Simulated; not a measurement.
# O6Cd2Sn2, Hartree-Fock: a self-consistent calculation at fixed positions

Program: an electronic-structure code (development build), plane waves with its own PAW datasets. The cell is a known structure type with other elements put in, at an estimated volume. It was generated, and needn't be a real material.

## Input

Lengths are in Å, energies in eV and positions fractional. Keys for the starting density, mixing and convergence are left out.

```yaml
crystal:
  lattice:
    - [2.693586, 4.665428, 0.0]
    - [-2.693586, 4.665428, 0.0]
    - [0.0, -3.110282, 5.258833]
  atoms:
    - { symbol: O, position: [0.5621, 0.9638, 0.7149] }
    - { symbol: O, position: [0.189, 0.5621, 0.7149] }
    - { symbol: O, position: [0.9638, 0.189, 0.7149] }
    - { symbol: O, position: [0.4379, 0.0362, 0.2851] }
    - { symbol: O, position: [0.811, 0.4379, 0.2851] }
    - { symbol: O, position: [0.0362, 0.811, 0.2851] }
    - { symbol: Cd, position: [0.36694, 0.36694, 0.10082] }
    - { symbol: Cd, position: [0.63306, 0.63306, 0.89918] }
    - { symbol: Sn, position: [0.15927, 0.15927, 0.47781] }
    - { symbol: Sn, position: [0.84073, 0.84073, 0.52219] }
kpoints:
  mp_grid: { grid: [3, 3, 2], shift: [0, 0, 0] }
magnetization:
  spin_polarized: false
scf:
  occupations: { method: fermi_dirac }
hamiltonian:
  pseudopotentials: { kind: paw }
  xc: hf
basis:
  ecutwfc: 420
```

## Result

The hybrid ran on the mesh above. Its free energy and density were then corrected to a 4×4×4 mesh, by adding the change that a PBE run showed between the two meshes.

- Free energy: -31680.8329 eV per cell, -3168.0833 eV per atom (its zero depends on the PAW datasets)
- Valence electrons: 104
- k-points at the start of the run: 10
- Spin: not polarised

Electrons near each atom are the smooth valence density's integral over a sphere (radii in Å: O 0.95, Cd 1.40, Sn 1.40). The spheres may overlap, only waves up to 11 Å⁻¹ are summed, and the values aren't ionic charges.

| Atom | Electrons |
|---|---|
| O 1 | 5.89 |
| O 2 | 5.89 |
| O 3 | 5.90 |
| O 4 | 5.89 |
| O 5 | 5.89 |
| O 6 | 5.90 |
| Cd 7 | 18.42 |
| Cd 8 | 18.42 |
| Sn 9 | 12.89 |
| Sn 10 | 12.89 |

Long-wave Fourier components of the smooth valence density, as its integral over the cell times exp(-iG·r), in electrons:

| h k l | d, Å | Re | Im |
|---|---|---|---|
| 0 0 1 | 5.259 | -1.78 | 0.00 |
| 0 1 0 | 4.474 | -5.98 | 0.00 |
| 1 1 -1 | 4.474 | -5.98 | 0.00 |
| 1 0 0 | 4.474 | -5.98 | 0.00 |
| 0 1 -1 | 4.016 | -15.6 | 0.00 |
| 1 1 0 | 4.016 | -15.6 | 0.00 |
| 1 0 -1 | 4.016 | -15.6 | 0.00 |
| 0 1 1 | 3.012 | -34.8 | 0.00 |
| 1 0 1 | 3.012 | -34.8 | 0.00 |
| 1 1 -2 | 3.012 | -34.8 | 0.00 |
| 1 2 -1 | 2.694 | 28.0 | 0.00 |
| 1 -1 0 | 2.694 | 28.0 | 0.00 |
| 2 1 -1 | 2.694 | 28.0 | 0.00 |
| 0 0 2 | 2.629 | -1.62 | 0.00 |

This state isn't known to be the ground state.
